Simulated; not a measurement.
# Er2Se2O2, PBE: a self-consistent calculation at fixed positions

Program: an electronic-structure code (development build), plane waves with its own PAW datasets. The cell is a known structure type with other elements put in, then strained and with its atoms displaced. It was generated, and needn't be a real material.

## Input

Lengths are in Å, energies in eV and positions fractional. Keys for the starting density, mixing and convergence are left out.

```yaml
crystal:
  lattice:
    - [4.034393, 0.00186, -0.004427]
    - [0.00186, 4.061128, 0.007895]
    - [-0.007731, 0.013786, 7.076641]
  atoms:
    - { symbol: Er, position: [0.241226, 0.27526, 0.20534] }
    - { symbol: Er, position: [0.734888, 0.736404, 0.789325] }
    - { symbol: Se, position: [0.251007, 0.267779, 0.629276] }
    - { symbol: Se, position: [0.773486, 0.754214, 0.355968] }
    - { symbol: O, position: [0.783613, 0.250319, 0.009077] }
    - { symbol: O, position: [0.27631, 0.782641, 0.002686] }
kpoints:
  mp_grid: { grid: [5, 5, 3], shift: [0.0, 0.5, 0.0] }
magnetization:
  spin_polarized: false
scf:
  occupations: { method: fermi_dirac }
  lower_state_search: "off"
hamiltonian:
  pseudopotentials: { kind: paw }
  xc: pbe
basis:
  ecutwfc: 420
```

## Result

- Free energy: -36250.5614 eV per cell, -6041.7602 eV per atom (its zero depends on the PAW datasets)
- Energy extrapolated to zero smearing: -36250.0231 eV per cell
- Valence electrons: 88
- k-points at the start of the run: 38
- Spin: not polarised

Electrons near each atom are the smooth valence density's integral over a sphere (radii in Å: Er 1.40, Se 1.40, O 0.95). The spheres may overlap, only waves up to 11 Å⁻¹ are summed, and the values aren't ionic charges.

| Atom | Electrons |
|---|---|
| Er 1 | 19.86 |
| Er 2 | 19.81 |
| Se 3 | 14.89 |
| Se 4 | 14.87 |
| O 5 | 5.49 |
| O 6 | 5.48 |

Long-wave Fourier components of the smooth valence density, as its integral over the cell times exp(-iG·r), in electrons:

| h k l | d, Å | Re | Im |
|---|---|---|---|
| 0 0 1 | 7.077 | 2.64 | -1.15 |
| 0 1 0 | 4.061 | -4.20 | 0.10 |
| 1 0 0 | 4.034 | 1.36 | -0.26 |
| 0 0 2 | 3.538 | -21.1 | -1.98 |
| 0 1 1 | 3.528 | -11.9 | 0.09 |
| 0 1 -1 | 3.516 | 13.3 | 0.36 |
| 1 0 -1 | 3.508 | 11.5 | 4.14 |
| 1 0 1 | 3.502 | -13.3 | -3.45 |
| 1 1 0 | 2.864 | -40.3 | -0.51 |
| 1 -1 0 | 2.861 | 40.1 | 3.68 |
| 0 1 2 | 2.673 | -29.6 | -0.53 |
| 1 0 -2 | 2.663 | 32.9 | -2.69 |
| 0 1 -2 | 2.663 | 36.9 | -4.38 |
| 1 0 2 | 2.657 | -32.2 | -1.85 |

This state isn't known to be the ground state.
